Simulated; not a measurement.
# Ag3Ca3As3, a composed functional: a self-consistent calculation at fixed positions

Program: an electronic-structure code (development build), plane waves with its own PAW datasets. The cell is strained, with displaced atoms. It was generated, and needn't be a real material.

## Input

Lengths are in Å, energies in eV and positions fractional. Keys for the starting density, mixing and convergence are left out.

```yaml
crystal:
  lattice:
    - [7.163984, -0.047156, -0.206151]
    - [-3.62283, 6.199167, 0.123573]
    - [-0.122191, 0.014029, 4.451075]
  atoms:
    - { symbol: Ag, position: [0.227966, 0.98859, 0.981867] }
    - { symbol: Ag, position: [0.745827, 0.727291, 0.964357] }
    - { symbol: Ag, position: [0.011072, 0.248772, 0.006157] }
    - { symbol: Ca, position: [0.592308, 0.007669, 0.470737] }
    - { symbol: Ca, position: [0.393921, 0.422769, 0.504847] }
    - { symbol: Ca, position: [0.006255, 0.581763, 0.498227] }
    - { symbol: As, position: [0.323992, 0.661862, 0.989141] }
    - { symbol: As, position: [0.636632, 0.304238, 0.984934] }
    - { symbol: As, position: [0.016765, 0.995404, 0.425111] }
kpoints:
  mp_grid: { grid: [2, 2, 3], shift: [0, 0, 0] }
magnetization:
  spin_polarized: false
scf:
  occupations: { method: fermi_dirac }
hamiltonian:
  pseudopotentials: { kind: paw }
  xc: { preset: r2scan0, exx: 0.272 }
basis:
  ecutwfc: 500
```

## Result

The hybrid ran on the mesh above. Its free energy and density were then corrected to a 3×3×4 mesh, by adding the change that an r2SCAN run showed between the two meshes.

- Free energy: -42873.1659 eV per cell, -4763.6851 eV per atom (its zero depends on the PAW datasets)
- Valence electrons: 132
- k-points at the start of the run: 8
- Spin: not polarised

Electrons near each atom are the smooth valence density's integral over a sphere (radii in Å: Ag 1.40, Ca 1.40, As 1.40). The spheres may overlap, only waves up to 11 Å⁻¹ are summed, and the values aren't ionic charges.

| Atom | Electrons |
|---|---|
| Ag 1 | 18.17 |
| Ag 2 | 18.06 |
| Ag 3 | 18.14 |
| Ca 4 | 8.38 |
| Ca 5 | 8.42 |
| Ca 6 | 8.40 |
| As 7 | 14.21 |
| As 8 | 14.16 |
| As 9 | 14.19 |

Long-wave Fourier components of the smooth valence density, as the integral over the cell of the density times exp(-iG·r), in electrons:

| h k l | d, Å | Re | Im |
|---|---|---|---|
| 1 -1 0 | 6.226 | 12.7 | -2.17 |
| 0 1 0 | 6.175 | 10.3 | -0.02 |
| 1 0 0 | 6.157 | 12.3 | -5.22 |
| 0 0 1 | 4.446 | 38.4 | -0.15 |
| 1 -1 -1 | 3.710 | -3.61 | -0.25 |
| 1 0 -1 | 3.684 | -1.34 | 5.00 |
| 0 1 1 | 3.618 | -5.91 | -6.66 |
| 0 1 -1 | 3.598 | 0.57 | 5.40 |
| 1 -2 0 | 3.588 | 7.48 | -20.3 |
| 2 -1 0 | 3.578 | 15.6 | 12.5 |
| 1 1 0 | 3.549 | 13.1 | -13.1 |
| 1 -1 1 | 3.533 | 1.71 | -3.26 |
| 1 0 1 | 3.529 | -4.25 | -6.58 |
| 2 -2 0 | 3.113 | -1.60 | -4.09 |

This state isn't known to be the ground state.
